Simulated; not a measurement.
# V2Cl6, r2SCAN +U: a self-consistent calculation at fixed positions

Program: an electronic-structure code (development build), plane waves with its own PAW datasets. The cell is a slab in vacuum. It was generated, and needn't be a real material.

## Input

Lengths are in Å, energies in eV and positions fractional. Keys for the starting density, mixing and convergence are left out.

```yaml
crystal:
  lattice:
    - [6.005182, 0.0, 0.0]
    - [3.101757, 5.236268, 0.0]
    - [0.0, 0.0, 21.80571117]
  atoms:
    - { symbol: V, position: [0.292023, 0.270614, 0.41342151], spin: 2.0 }
    - { symbol: V, position: [0.649311, 0.615469, 0.38980614], spin: 2.0 }
    - { symbol: Cl, position: [0.972236, 0.320532, 0.47676212] }
    - { symbol: Cl, position: [0.652772, 0.940012, 0.45998548] }
    - { symbol: Cl, position: [0.284948, 0.660555, 0.46464118] }
    - { symbol: Cl, position: [0.609311, 0.330142, 0.59926133] }
    - { symbol: Cl, position: [0.000194, 0.596699, 0.61019387] }
    - { symbol: Cl, position: [0.297227, 0.940774, 0.60711067] }
kpoints:
  mp_grid: { grid: [4, 4, 1], shift: [0.5, 0.5, 0.0] }
magnetization:
  spin_polarized: true
scf:
  occupations: { method: fermi_dirac, width: 0.011 }
hamiltonian:
  pseudopotentials: { kind: paw }
  xc: r2scan
  hubbard:
    projectors: all-electron-ortho-atomic
    sites: [{ species: V, l: d, u_eff: 5.83 }]
efield:
  axis: 3
  dipole_correction: true
  amplitude: -0.233
basis:
  ecutwfc: 500
```

## Result

- Free energy: -12332.2928 eV per cell, -1541.5366 eV per atom (its zero depends on the PAW datasets)
- Energy extrapolated to zero smearing: -12332.2916 eV per cell
- Valence electrons: 68
- k-points at the start of the run: 8
- Spin: collinear
- Total spin moment of the cell: about 4.0 μB

Electrons near each atom are the smooth valence density's integral over a sphere (radii in Å: V 1.40, Cl 1.28). The spheres may overlap, only waves up to 11 Å⁻¹ are summed, and the values aren't ionic charges. The spin moments are the program's own, from other spheres that don't overlap.

| Atom | Electrons | Spin moment, μB |
|---|---|---|
| V 1 | 11.84 | 2.40 |
| V 2 | 11.49 | 2.62 |
| Cl 3 | 6.27 | -0.01 |
| Cl 4 | 6.27 | 0.00 |
| Cl 5 | 6.18 | -0.01 |
| Cl 6 | 5.86 | -0.87 |
| Cl 7 | 5.84 | -0.89 |
| Cl 8 | 5.84 | -0.89 |

Long-wave Fourier components of the smooth valence density, as the integral over the cell of the density times exp(-iG·r), in electrons:

| h k l | d, Å | Re | Im |
|---|---|---|---|
| 0 0 1 | 21.806 | -57.5 | -6.07 |
| 0 0 2 | 10.903 | 31.2 | 11.6 |
| 0 0 3 | 7.269 | -1.51 | -15.8 |
| 0 0 4 | 5.451 | -19.5 | 17.8 |
| 1 1 0 | 5.252 | -10.8 | -7.26 |
| 0 1 0 | 5.236 | -11.6 | -1.39 |
| 1 0 0 | 5.167 | -8.33 | -3.39 |
| 1 1 1 | 5.106 | 4.97 | 11.6 |
| 1 1 -1 | 5.106 | 13.0 | -0.93 |
| 0 1 1 | 5.091 | 8.60 | 6.16 |
| 0 1 -1 | 5.091 | 9.66 | -2.38 |
| 1 0 1 | 5.027 | 7.97 | 9.02 |
| 1 0 -1 | 5.027 | 5.03 | -2.23 |
| 1 1 2 | 4.731 | 1.08 | -11.3 |

This state isn't known to be the ground state.
